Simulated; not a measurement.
# Si2Eu, PBE: a self-consistent calculation at fixed positions

Program: an electronic-structure code (development build), plane waves with its own PAW datasets. The cell is a slab in vacuum. It was generated, and needn't be a real material.

## Input

Lengths are in Å, energies in eV and positions fractional. Keys for the starting density, mixing and convergence are left out.

```yaml
crystal:
  lattice:
    - [4.033712, 0.0, 0.0]
    - [2.019912, 3.488157, 0.0]
    - [0.0, 0.0, 19.22606082]
  atoms:
    - { symbol: Si, position: [0.311762, 0.324119, 0.44210825] }
    - { symbol: Si, position: [0.665974, 0.677956, 0.44741603] }
    - { symbol: Eu, position: [0.992306, 0.019532, 0.55789176] }
kpoints:
  mp_grid: { grid: [5, 5, 1], shift: [0.5, 0.0, 0.0] }
magnetization:
  spin_polarized: true
scf:
  occupations: { method: cold, width: 0.0842 }
hamiltonian:
  pseudopotentials: { kind: paw }
  xc: pbe
efield:
  axis: 3
  dipole_correction: true
  amplitude: 0.165
basis:
  ecutwfc: 420
```

## Result

- Free energy: -10037.4277 eV per cell, -3345.8092 eV per atom (its zero depends on the PAW datasets)
- Energy extrapolated to zero smearing: -10037.4283 eV per cell
- Valence electrons: 25
- k-points at the start of the run: 13
- Spin: collinear
- Total spin moment of the cell: about 7.3 μB

Electrons near each atom are the smooth valence density's integral over a sphere (radii in Å: Si 1.40, Eu 1.40). The spheres may overlap, only waves up to 11 Å⁻¹ are summed, and the values aren't ionic charges. The spin moments are the program's own, from other spheres that don't overlap.

| Atom | Electrons | Spin moment, μB |
|---|---|---|
| Si 1 | 3.47 | 0.00 |
| Si 2 | 3.49 | 0.00 |
| Eu 3 | 14.82 | 6.84 |

Long-wave Fourier components of the smooth valence density, as its integral over the cell times exp(-iG·r), in electrons:

| h k l | d, Å | Re | Im |
|---|---|---|---|
| 0 0 1 | 19.226 | -22.9 | 3.24 |
| 0 0 2 | 9.613 | 17.3 | -5.94 |
| 0 0 3 | 6.409 | -9.90 | 7.73 |
| 0 0 4 | 4.806 | 2.61 | -8.43 |
| 0 0 5 | 3.845 | 3.25 | 7.97 |
| 1 1 0 | 3.493 | 8.93 | -0.94 |
| 1 0 0 | 3.491 | 9.47 | 0.43 |
| 0 1 0 | 3.488 | 9.42 | -1.32 |
| 1 1 1 | 3.437 | -8.01 | 5.28 |
| 1 1 -1 | 3.437 | -8.58 | -3.52 |
| 1 0 1 | 3.434 | -9.03 | 3.82 |
| 1 0 -1 | 3.434 | -8.52 | -4.65 |
| 0 1 1 | 3.432 | -8.31 | 5.42 |
| 0 1 -1 | 3.432 | -9.16 | -3.00 |

This state isn't known to be the ground state.
